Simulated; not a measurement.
# Bi4Cu4, r2SCAN: a self-consistent calculation at fixed positions

Program: an electronic-structure code (development build), plane waves with its own PAW datasets. The cell is disordered. It was generated, and needn't be a real material.

## Input

Lengths are in Å, energies in eV and positions fractional. Keys for the starting density, mixing and convergence are left out.

```yaml
crystal:
  lattice:
    - [5.737811, 0.85229, 0.570918]
    - [0.568627, 6.54578, -1.346883]
    - [-0.372143, 0.061582, 5.188932]
  atoms:
    - { symbol: Bi, position: [0.830629, 0.219686, 0.741373] }
    - { symbol: Bi, position: [0.811039, 0.937088, 0.212036] }
    - { symbol: Cu, position: [0.954221, 0.739138, 0.658715] }
    - { symbol: Cu, position: [0.622988, 0.497957, 0.232215] }
    - { symbol: Bi, position: [0.110086, 0.471578, 0.12224] }
    - { symbol: Bi, position: [0.339244, 0.366748, 0.591222] }
    - { symbol: Cu, position: [0.324074, 0.865089, 0.188242] }
    - { symbol: Cu, position: [0.30809, 0.975718, 0.719372] }
kpoints:
  mp_grid: { grid: [3, 3, 4], shift: [0.5, 0.5, 0.0] }
magnetization:
  spin_polarized: false
scf:
  occupations: { method: fermi_dirac }
  lower_state_search: "off"
hamiltonian:
  pseudopotentials: { kind: paw }
  xc: r2scan
basis:
  ecutwfc: 500
```

## Result

- Free energy: -76163.8114 eV per cell, -9520.4764 eV per atom (its zero depends on the PAW datasets)
- Energy extrapolated to zero smearing: -76163.7547 eV per cell
- Valence electrons: 136
- k-points at the start of the run: 19
- Spin: not polarised

Electrons near each atom are the smooth valence density's integral over a sphere (radii in Å: Bi 1.40, Cu 1.40). The spheres may overlap, only waves up to 11 Å⁻¹ are summed, and the values aren't ionic charges.

| Atom | Electrons |
|---|---|
| Bi 1 | 12.86 |
| Bi 2 | 12.78 |
| Cu 3 | 18.20 |
| Cu 4 | 18.24 |
| Bi 5 | 12.89 |
| Bi 6 | 12.90 |
| Cu 7 | 18.21 |
| Cu 8 | 18.20 |

Long-wave Fourier components of the smooth valence density, as the integral over the cell of the density times exp(-iG·r), in electrons:

| h k l | d, Å | Re | Im |
|---|---|---|---|
| 0 1 0 | 6.423 | 3.47 | 14.3 |
| 1 0 0 | 5.688 | 3.53 | -11.0 |
| 0 0 1 | 5.090 | -3.46 | -3.16 |
| 1 1 0 | 4.806 | 6.83 | -3.86 |
| 0 1 -1 | 4.460 | -12.2 | -15.2 |
| 1 0 1 | 3.937 | 8.58 | 19.0 |
| 1 -1 0 | 3.864 | -5.83 | -22.3 |
| 1 1 -1 | 3.668 | 14.0 | -2.56 |
| 1 0 -1 | 3.664 | -10.0 | -17.9 |
| 0 1 1 | 3.642 | 11.0 | 18.3 |
| 1 -1 1 | 3.370 | 1.21 | 6.95 |
| 1 1 1 | 3.343 | -8.33 | -24.6 |
| 0 2 0 | 3.211 | 17.8 | 32.0 |
| 1 2 0 | 3.098 | -0.52 | -22.6 |

This state isn't known to be the ground state.
